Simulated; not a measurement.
# O9P3KRh, PBE: a self-consistent calculation at fixed positions

Program: an electronic-structure code (development build), plane waves with its own PAW datasets. The cell is a known structure type with other elements put in, then strained and with its atoms displaced. It was generated, and needn't be a real material.

## Input

Lengths are in Å, energies in eV and positions fractional. Keys for the starting density, mixing and convergence are left out.

```yaml
crystal:
  lattice:
    - [4.944045, 2.962144, 2.048519]
    - [-5.126711, 2.981421, 2.420894]
    - [-0.074638, -6.026708, 2.338912]
  atoms:
    - { symbol: O, position: [0.650537, 0.899374, 0.93457] }
    - { symbol: O, position: [0.942697, 0.647267, 0.912318] }
    - { symbol: O, position: [0.910451, 0.942459, 0.644263] }
    - { symbol: P, position: [0.472826, 0.027154, 0.894949] }
    - { symbol: P, position: [0.881722, 0.473885, 0.02739] }
    - { symbol: P, position: [0.032684, 0.886542, 0.482695] }
    - { symbol: O, position: [0.271392, 0.866588, 0.612789] }
    - { symbol: O, position: [0.618175, 0.276977, 0.876888] }
    - { symbol: O, position: [0.879814, 0.620948, 0.269541] }
    - { symbol: K, position: [0.484466, 0.486137, 0.486057] }
    - { symbol: O, position: [0.360553, 0.092342, 0.060014] }
    - { symbol: O, position: [0.070609, 0.34976, 0.100504] }
    - { symbol: O, position: [0.098322, 0.070458, 0.353868] }
    - { symbol: Rh, position: [0.998084, 0.992653, 0.993549] }
kpoints:
  mp_grid: { grid: [4, 3, 4], shift: [0.5, 0.5, 0.0] }
magnetization:
  spin_polarized: false
scf:
  occupations: { method: fermi_dirac }
  lower_state_search: "off"
hamiltonian:
  pseudopotentials: { kind: paw }
  xc: pbe
basis:
  ecutwfc: 420
```

## Result

- Free energy: -15315.4456 eV per cell, -1093.9604 eV per atom (its zero depends on the PAW datasets)
- Energy extrapolated to zero smearing: -15315.3647 eV per cell
- Valence electrons: 95
- k-points at the start of the run: 24
- Spin: not polarised

Electrons near each atom are the smooth valence density's integral over a sphere (radii in Å: O 0.95, P 1.39, K 1.40, Rh 1.40). The spheres may overlap, only waves up to 11 Å⁻¹ are summed, and the values aren't ionic charges.

| Atom | Electrons |
|---|---|
| O 1 | 5.93 |
| O 2 | 5.90 |
| O 3 | 5.92 |
| P 4 | 9.26 |
| P 5 | 9.60 |
| P 6 | 9.51 |
| O 7 | 6.15 |
| O 8 | 6.12 |
| O 9 | 6.07 |
| K 10 | 7.85 |
| O 11 | 5.96 |
| O 12 | 5.83 |
| O 13 | 5.76 |
| Rh 14 | 16.94 |

Long-wave Fourier components of the smooth valence density, as its integral over the cell times exp(-iG·r), in electrons:

| h k l | d, Å | Re | Im |
|---|---|---|---|
| 0 1 0 | 5.521 | 21.4 | 3.29 |
| 0 0 1 | 5.485 | 21.7 | 2.71 |
| 1 0 0 | 5.178 | 21.5 | 2.00 |
| 0 1 -1 | 5.162 | 17.4 | -17.8 |
| 1 0 -1 | 5.139 | 17.1 | 18.2 |
| 1 -1 0 | 5.025 | 17.4 | -18.2 |
| 1 -1 -1 | 3.815 | -6.02 | 4.48 |
| 1 1 -1 | 3.710 | -6.61 | -6.56 |
| 1 -1 1 | 3.604 | -5.59 | -6.26 |
| 0 1 1 | 3.252 | 4.63 | 0.79 |
| 1 1 0 | 3.153 | 5.14 | 0.41 |
| 1 0 1 | 3.113 | 4.45 | 0.52 |
| 1 0 -2 | 3.087 | 12.9 | 0.49 |
| 0 2 -1 | 3.051 | 13.6 | -0.43 |

This state isn't known to be the ground state.
